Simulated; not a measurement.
# Ce4Ti8, PBE: a self-consistent calculation at fixed positions

Program: an electronic-structure code (development build), plane waves with its own PAW datasets. The cell is a known structure type with other elements put in, at an estimated volume. It was generated, and needn't be a real material.

## Input

Lengths are in Å, energies in eV and positions fractional. Keys for the starting density, mixing and convergence are left out.

```yaml
crystal:
  lattice:
    - [-2.35777949, 3.77667479, 3.90247731]
    - [4.71555799, 0.0, 0.0]
    - [4.71555898, 7.55334957, -7.80495463]
  atoms:
    - { symbol: Ce, position: [0.8003, 0.5503, 0.34985] }
    - { symbol: Ce, position: [0.8003, 0.5503, 0.84985] }
    - { symbol: Ce, position: [0.1997, 0.4497, 0.15015] }
    - { symbol: Ce, position: [0.1997, 0.4497, 0.65015] }
    - { symbol: Ti, position: [0.2228, 0.1641, 0.4473] }
    - { symbol: Ti, position: [0.2228, 0.1641, 0.9473] }
    - { symbol: Ti, position: [0.6054, 0.1641, 0.1386] }
    - { symbol: Ti, position: [0.6054, 0.1641, 0.6386] }
    - { symbol: Ti, position: [0.7772, 0.8359, 0.0527] }
    - { symbol: Ti, position: [0.7772, 0.8359, 0.5527] }
    - { symbol: Ti, position: [0.3946, 0.8359, 0.3614] }
    - { symbol: Ti, position: [0.3946, 0.8359, 0.8614] }
kpoints:
  mp_grid: { grid: [4, 5, 2], shift: [0.0, 0.0, 0.5] }
magnetization:
  spin_polarized: true
scf:
  occupations: { method: gaussian, width: 0.2111 }
hamiltonian:
  pseudopotentials: { kind: paw }
  xc: pbe
basis:
  ecutwfc: 420
```

## Result

- Free energy: -46295.4321 eV per cell, -3857.9527 eV per atom (its zero depends on the PAW datasets)
- Energy extrapolated to zero smearing: -46295.0954 eV per cell
- Valence electrons: 144
- k-points at the start of the run: 20
- Spin: collinear, with every site's spin moment under 0.01 μB

Electrons near each atom are the smooth valence density's integral over a sphere (radii in Å: Ce 1.40, Ti 1.40). The spheres may overlap, only waves up to 11 Å⁻¹ are summed, and the values aren't ionic charges.

| Atom | Electrons |
|---|---|
| Ce 1 | 9.38 |
| Ce 2 | 9.38 |
| Ce 3 | 9.38 |
| Ce 4 | 9.38 |
| Ti 5 | 10.89 |
| Ti 6 | 10.89 |
| Ti 7 | 10.89 |
| Ti 8 | 10.89 |
| Ti 9 | 10.89 |
| Ti 10 | 10.89 |
| Ti 11 | 10.89 |
| Ti 12 | 10.89 |

Long-wave Fourier components of the smooth valence density, as its integral over the cell times exp(-iG·r), in electrons:

| h k l | d, Å | Re | Im |
|---|---|---|---|
| 0 0 2 | 5.428 | 14.2 | 0.00 |
| 1 0 0 | 5.428 | -14.2 | 0.00 |
| 1 -1 -2 | 4.036 | 10.5 | 0.00 |
| 0 1 0 | 4.036 | 10.5 | 0.00 |
| 1 0 -2 | 3.902 | -11.6 | 0.00 |
| 1 0 2 | 3.777 | 25.5 | 0.00 |
| 0 1 -2 | 2.793 | 26.7 | 0.00 |
| 1 -1 -4 | 2.793 | 26.7 | 0.00 |
| 2 -1 -2 | 2.793 | -26.7 | 0.00 |
| 1 1 0 | 2.793 | -26.7 | 0.00 |
| 1 -1 2 | 2.758 | 35.1 | 0.00 |
| 0 1 4 | 2.758 | 35.1 | 0.00 |
| 2 -1 0 | 2.758 | 35.1 | 0.00 |
| 1 1 2 | 2.758 | 35.1 | 0.00 |

This state isn't known to be the ground state. An open f shell has many self-consistent states, and a run often ends in a higher one.
